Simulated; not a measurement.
# O2Na5SZn, r2SCAN: a self-consistent calculation at fixed positions

Program: an electronic-structure code (development build), plane waves with its own PAW datasets. The cell is a known structure type with other elements put in, at an estimated volume. It was generated, and needn't be a real material.

## Input

Lengths are in Å, energies in eV and positions fractional. Keys for the starting density, mixing and convergence are left out.

```yaml
crystal:
  lattice:
    - [4.665476, 0.0, 0.0]
    - [0.0, 4.665476, 0.0]
    - [0.0, 0.0, 8.289915]
  atoms:
    - { symbol: O, position: [0.0, 0.0, 0.2191] }
    - { symbol: O, position: [0.0, 0.0, 0.7809] }
    - { symbol: Na, position: [0.0, 0.5, 0.2575] }
    - { symbol: Na, position: [0.5, 0.0, 0.2575] }
    - { symbol: Na, position: [0.0, 0.5, 0.7425] }
    - { symbol: Na, position: [0.5, 0.0, 0.7425] }
    - { symbol: S, position: [0.5, 0.5, 0.5] }
    - { symbol: Na, position: [0.0, 0.0, 0.5] }
    - { symbol: Zn, position: [0.0, 0.0, 0.0] }
kpoints:
  mp_grid: { grid: [4, 4, 2], shift: [0.5, 0.5, 0.5] }
magnetization:
  spin_polarized: false
scf:
  occupations: { method: fermi_dirac }
  lower_state_search: "off"
hamiltonian:
  pseudopotentials: { kind: paw }
  xc: r2scan
basis:
  ecutwfc: 500
```

## Result

- Free energy: -12817.5531 eV per cell, -1424.1726 eV per atom (its zero depends on the PAW datasets)
- Energy extrapolated to zero smearing: -12817.5162 eV per cell
- Valence electrons: 75
- k-points at the start of the run: 3
- Spin: not polarised

Electrons near each atom are the smooth valence density's integral over a sphere (radii in Å: O 0.95, Na 1.40, S 1.32, Zn 1.40). The spheres may overlap, only waves up to 11 Å⁻¹ are summed, and the values aren't ionic charges.

| Atom | Electrons |
|---|---|
| O 1 | 5.68 |
| O 2 | 5.68 |
| Na 3 | 8.33 |
| Na 4 | 8.33 |
| Na 5 | 8.33 |
| Na 6 | 8.33 |
| S 7 | 5.24 |
| Na 8 | 8.31 |
| Zn 9 | 11.92 |

Long-wave Fourier components of the smooth valence density, as its integral over the cell times exp(-iG·r), in electrons:

| h k l | d, Å | Re | Im |
|---|---|---|---|
| 0 0 1 | 8.290 | -2.10 | 0.00 |
| 0 1 0 | 4.665 | 24.2 | 0.00 |
| 1 0 0 | 4.665 | 24.2 | 0.00 |
| 0 0 2 | 4.145 | -18.4 | 0.00 |
| 0 1 1 | 4.066 | 8.32 | 0.00 |
| 0 1 -1 | 4.066 | 8.32 | 0.00 |
| 1 0 1 | 4.066 | 8.32 | 0.00 |
| 1 0 -1 | 4.066 | 8.32 | 0.00 |
| 1 1 0 | 3.299 | 0.95 | 0.00 |
| 1 -1 0 | 3.299 | 0.95 | 0.00 |
| 0 1 2 | 3.099 | 3.64 | 0.00 |
| 0 1 -2 | 3.099 | 3.64 | 0.00 |
| 1 0 2 | 3.099 | 3.64 | 0.00 |
| 1 0 -2 | 3.099 | 3.64 | 0.00 |

This state isn't known to be the ground state.
